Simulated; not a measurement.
# O4Cu4Li4, LDA: a self-consistent calculation at fixed positions

Program: an electronic-structure code (development build), plane waves with its own PAW datasets. The cell matches entry 1536947 of the Crystallography Open Database, at 1.011 times its volume per atom.

## Input

Lengths are in Å, energies in eV and positions fractional. Keys for the starting density, mixing and convergence are left out.

```yaml
crystal:
  lattice:
    - [-4.27255854, 4.27255854, 1.91146059]
    - [4.27255854, -4.27255854, 1.91146059]
    - [4.27255854, 4.27255854, -1.91146059]
  atoms:
    - { symbol: O, position: [0.0, 0.3071, 0.3071] }
    - { symbol: O, position: [0.3071, 0.0, 0.3071] }
    - { symbol: O, position: [0.0, 0.6929, 0.6929] }
    - { symbol: O, position: [0.6929, 0.0, 0.6929] }
    - { symbol: Cu, position: [0.1569, 0.1569, 0.3138] }
    - { symbol: Cu, position: [0.1569, 0.8431, 0.0] }
    - { symbol: Cu, position: [0.8431, 0.8431, 0.6862] }
    - { symbol: Cu, position: [0.8431, 0.1569, 0.0] }
    - { symbol: Li, position: [0.1376, 0.5, 0.6376] }
    - { symbol: Li, position: [0.5, 0.8624, 0.3624] }
    - { symbol: Li, position: [0.8624, 0.5, 0.3624] }
    - { symbol: Li, position: [0.5, 0.1376, 0.6376] }
kpoints:
  mp_grid: { grid: [5, 5, 3], shift: [0.0, 0.0, 0.0] }
magnetization:
  spin_polarized: true
scf:
  occupations: { method: cold, width: 0.0761 }
hamiltonian:
  pseudopotentials: { kind: paw }
  xc: lda
basis:
  ecutwfc: 420
```

## Result

- Free energy: -29254.8151 eV per cell, -2437.9013 eV per atom (its zero depends on the PAW datasets)
- Energy extrapolated to zero smearing: -29254.8151 eV per cell
- Valence electrons: 112
- k-points at the start of the run: 24
- Spin: collinear, with every site's spin moment under 0.01 μB

Electrons near each atom are the smooth valence density's integral over a sphere (radii in Å: O 0.95, Cu 1.40, Li 1.40). The spheres may overlap, only waves up to 11 Å⁻¹ are summed, and the values aren't ionic charges.

| Atom | Electrons |
|---|---|
| O 1 | 5.69 |
| O 2 | 5.69 |
| O 3 | 5.69 |
| O 4 | 5.69 |
| Cu 5 | 18.99 |
| Cu 6 | 18.99 |
| Cu 7 | 18.99 |
| Cu 8 | 18.99 |
| Li 9 | 3.62 |
| Li 10 | 3.62 |
| Li 11 | 3.62 |
| Li 12 | 3.62 |

Long-wave Fourier components of the smooth valence density, as its integral over the cell times exp(-iG·r), in electrons:

| h k l | d, Å | Re | Im |
|---|---|---|---|
| 0 0 1 | 6.042 | 6.91 | 0.00 |
| 1 -1 0 | 6.042 | 6.91 | 0.00 |
| 1 -1 -1 | 4.273 | -19.3 | 0.00 |
| 1 -1 1 | 4.273 | -19.3 | 0.00 |
| 0 1 0 | 3.490 | 39.0 | 0.00 |
| 0 1 -1 | 3.490 | 39.0 | 0.00 |
| 1 0 0 | 3.490 | 39.0 | 0.00 |
| 1 0 -1 | 3.490 | 39.0 | 0.00 |
| 0 0 2 | 3.021 | -5.65 | 0.00 |
| 2 -2 0 | 3.021 | -5.65 | 0.00 |
| 0 1 1 | 2.703 | -18.2 | 0.00 |
| 1 -2 0 | 2.703 | -18.2 | 0.00 |
| 0 1 -2 | 2.703 | -18.2 | 0.00 |
| 1 0 1 | 2.703 | -18.2 | 0.00 |

This state isn't known to be the ground state.
